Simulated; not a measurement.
# Pb2Pd2O4, PBEsol: a self-consistent calculation at fixed positions

Program: an electronic-structure code (development build), plane waves with its own PAW datasets. The cell is a slab in vacuum. It was generated, and needn't be a real material.

## Input

Lengths are in Å, energies in eV and positions fractional. Keys for the starting density, mixing and convergence are left out.

```yaml
crystal:
  lattice:
    - [4.547572, 0.0, 0.0]
    - [2.270476, 5.326769, 0.0]
    - [0.0, 0.0, 12.210485]
  atoms:
    - { symbol: Pb, position: [0.892783, 0.980868, 0.171506] }
    - { symbol: Pb, position: [0.475784, 0.724975, 0.365236] }
    - { symbol: Pd, position: [0.169116, 0.354448, 0.266027] }
    - { symbol: Pd, position: [0.555717, 0.599813, 0.075565] }
    - { symbol: O, position: [0.783565, 0.632189, 0.212925] }
    - { symbol: O, position: [0.460686, 0.305786, 0.128435] }
    - { symbol: O, position: [0.562999, 0.060893, 0.317627] }
    - { symbol: O, position: [0.666245, 0.874677, 0.013996] }
kpoints:
  mp_grid: { grid: [4, 4, 1], shift: [0.0, 0.0, 0.0] }
magnetization:
  spin_polarized: false
scf:
  occupations: { method: fermi_dirac }
  lower_state_search: "off"
hamiltonian:
  pseudopotentials: { kind: paw }
  xc: pbesol
basis:
  ecutwfc: 420
```

## Result

- Free energy: -39558.0860 eV per cell, -4944.7608 eV per atom (its zero depends on the PAW datasets)
- Energy extrapolated to zero smearing: -39557.9989 eV per cell
- Valence electrons: 88
- k-points at the start of the run: 10
- Spin: not polarised

Electrons near each atom are the smooth valence density's integral over a sphere (radii in Å: Pb 1.40, Pd 1.40, O 0.95). The spheres may overlap, only waves up to 11 Å⁻¹ are summed, and the values aren't ionic charges.

| Atom | Electrons |
|---|---|
| Pb 1 | 12.03 |
| Pb 2 | 11.94 |
| Pd 3 | 17.42 |
| Pd 4 | 17.32 |
| O 5 | 5.65 |
| O 6 | 5.54 |
| O 7 | 5.59 |
| O 8 | 5.42 |

Long-wave Fourier components of the smooth valence density, as the integral over the cell of the density times exp(-iG·r), in electrons:

| h k l | d, Å | Re | Im |
|---|---|---|---|
| 0 0 1 | 12.210 | 20.3 | -62.9 |
| 0 0 2 | 6.105 | -17.7 | -12.7 |
| 0 1 0 | 5.327 | -9.05 | 9.66 |
| 0 1 1 | 4.882 | -4.22 | 11.4 |
| 0 1 -1 | 4.882 | -3.86 | -1.77 |
| 1 0 0 | 4.183 | -19.6 | 7.27 |
| 1 1 0 | 4.181 | -9.02 | -4.26 |
| 0 0 3 | 4.070 | 7.30 | -4.32 |
| 0 1 2 | 4.014 | -0.15 | 19.7 |
| 0 1 -2 | 4.014 | 0.89 | 10.9 |
| 1 0 1 | 3.958 | -5.89 | 19.6 |
| 1 0 -1 | 3.958 | -6.44 | 6.16 |
| 1 1 1 | 3.956 | 5.76 | 11.0 |
| 1 1 -1 | 3.956 | 4.62 | -8.17 |

This state isn't known to be the ground state.
